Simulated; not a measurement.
# PdReGa2Si2, PBE: a self-consistent calculation at fixed positions

Program: an electronic-structure code (development build), plane waves with its own PAW datasets. The cell is a crystal's, with a point defect. It was generated, and needn't be a real material.

## Input

Lengths are in Å, energies in eV and positions fractional. Keys for the starting density, mixing and convergence are left out.

```yaml
crystal:
  lattice:
    - [3.280374, 0.006424, 0.004507]
    - [0.006424, 3.22089, 0.008014]
    - [0.011365, 0.020207, 8.192234]
  atoms:
    - { symbol: Pd, position: [0.801418, 0.816641, 0.704558] }
    - { symbol: Re, position: [0.278498, 0.318774, 0.246677] }
    - { symbol: Ga, position: [0.287655, 0.230596, 0.896518] }
    - { symbol: Ga, position: [0.739557, 0.730379, 0.096517] }
    - { symbol: Si, position: [0.794515, 0.717443, 0.418738] }
    - { symbol: Si, position: [0.227151, 0.232089, 0.582551] }
kpoints:
  mp_grid: { grid: [6, 6, 3], shift: [0.5, 0.5, 0.5] }
magnetization:
  spin_polarized: false
scf:
  occupations: { method: fermi_dirac }
  lower_state_search: "off"
hamiltonian:
  pseudopotentials: { kind: paw }
  xc: pbe
basis:
  ecutwfc: 420
```

## Result

- Free energy: -26678.2339 eV per cell, -4446.3723 eV per atom (its zero depends on the PAW datasets)
- Energy extrapolated to zero smearing: -26678.1977 eV per cell
- Valence electrons: 67
- k-points at the start of the run: 54
- Spin: not polarised

Electrons near each atom are the smooth valence density's integral over a sphere (radii in Å: Pd 1.40, Re 1.40, Ga 1.40, Si 1.40). The spheres may overlap, only waves up to 11 Å⁻¹ are summed, and the values aren't ionic charges.

| Atom | Electrons |
|---|---|
| Pd 1 | 17.78 |
| Re 2 | 13.78 |
| Ga 3 | 12.12 |
| Ga 4 | 12.53 |
| Si 5 | 3.80 |
| Si 6 | 3.90 |

Long-wave Fourier components of the smooth valence density, as its integral over the cell times exp(-iG·r), in electrons:

| h k l | d, Å | Re | Im |
|---|---|---|---|
| 0 0 1 | 8.192 | 9.46 | 2.88 |
| 0 0 2 | 4.096 | -14.0 | -7.82 |
| 1 0 0 | 3.280 | 0.08 | 3.11 |
| 0 1 0 | 3.221 | 1.10 | 3.17 |
| 1 0 1 | 3.048 | -11.0 | 1.23 |
| 1 0 -1 | 3.042 | 3.58 | -6.95 |
| 0 1 1 | 3.003 | -7.40 | 6.69 |
| 0 1 -1 | 2.993 | 4.65 | -12.4 |
| 0 0 3 | 2.731 | 2.40 | -0.04 |
| 1 0 2 | 2.564 | 17.3 | -3.61 |
| 1 0 -2 | 2.557 | -21.4 | 2.37 |
| 0 1 2 | 2.538 | 18.5 | -1.27 |
| 0 1 -2 | 2.526 | -19.9 | -0.57 |
| 1 1 0 | 2.303 | -27.0 | 8.76 |

This state isn't known to be the ground state.
